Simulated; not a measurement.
# Ce4Se3O4, PBE: a self-consistent calculation at fixed positions

Program: an electronic-structure code (development build), plane waves with its own PAW datasets. The cell matches entry 4305044 of the Crystallography Open Database, at 1.027 times its volume per atom.

## Input

Lengths are in Å, energies in eV and positions fractional. Keys for the starting density, mixing and convergence are left out.

```yaml
crystal:
  lattice:
    - [-8.589996, 0.0, 0.0]
    - [0.0, -4.084478, 0.0]
    - [0.0, 2.042239, 6.542258]
  atoms:
    - { symbol: Ce, position: [0.0, 0.0, 0.0] }
    - { symbol: Ce, position: [0.5, 0.01879, 0.03758] }
    - { symbol: Ce, position: [0.76387, 0.68561, 0.37122] }
    - { symbol: Ce, position: [0.23613, 0.68561, 0.37122] }
    - { symbol: Se, position: [0.64453, 0.35772, 0.71544] }
    - { symbol: Se, position: [0.35547, 0.35772, 0.71544] }
    - { symbol: Se, position: [0.0, 0.31172, 0.62344] }
    - { symbol: O, position: [0.7554, 0.0877, 0.1754] }
    - { symbol: O, position: [0.2446, 0.0877, 0.1754] }
    - { symbol: O, position: [0.0, 0.5861, 0.1722] }
    - { symbol: O, position: [0.5, 0.6179, 0.2358] }
kpoints:
  mp_grid: { grid: [2, 5, 3], shift: [0.0, 0.0, 0.0] }
magnetization:
  spin_polarized: false
scf:
  occupations: { method: fermi_dirac }
  lower_state_search: "off"
hamiltonian:
  pseudopotentials: { kind: paw }
  xc: pbe
basis:
  ecutwfc: 420
```

## Result

- Free energy: -44999.1764 eV per cell, -4090.8342 eV per atom (its zero depends on the PAW datasets)
- Energy extrapolated to zero smearing: -44998.6392 eV per cell
- Valence electrons: 120
- k-points at the start of the run: 16
- Spin: not polarised

Electrons near each atom are the smooth valence density's integral over a sphere (radii in Å: Ce 1.40, Se 1.40, O 0.95). The spheres may overlap, only waves up to 11 Å⁻¹ are summed, and the values aren't ionic charges.

| Atom | Electrons |
|---|---|
| Ce 1 | 9.34 |
| Ce 2 | 9.35 |
| Ce 3 | 9.32 |
| Ce 4 | 9.32 |
| Se 5 | 15.03 |
| Se 6 | 15.03 |
| Se 7 | 15.02 |
| O 8 | 5.67 |
| O 9 | 5.67 |
| O 10 | 5.69 |
| O 11 | 5.65 |

Long-wave Fourier components of the smooth valence density, as its integral over the cell times exp(-iG·r), in electrons:

| h k l | d, Å | Re | Im |
|---|---|---|---|
| 1 0 0 | 8.590 | -1.27 | 0.00 |
| 0 0 1 | 6.542 | -2.82 | 1.94 |
| 1 0 1 | 5.205 | -4.81 | -5.76 |
| 1 0 -1 | 5.205 | -4.81 | 5.76 |
| 2 0 0 | 4.295 | 6.99 | 0.00 |
| 0 1 0 | 3.899 | -12.1 | -19.3 |
| 0 1 -1 | 3.899 | -12.1 | 19.3 |
| 2 0 1 | 3.590 | 10.8 | 9.33 |
| 2 0 -1 | 3.590 | 10.8 | -9.33 |
| 1 1 0 | 3.550 | 4.02 | 0.97 |
| 1 1 -1 | 3.550 | 4.02 | -0.97 |
| 1 -1 0 | 3.550 | 4.02 | -0.97 |
| 1 -1 1 | 3.550 | 4.02 | 0.97 |
| 0 0 2 | 3.271 | -24.1 | -25.6 |

This state isn't known to be the ground state.
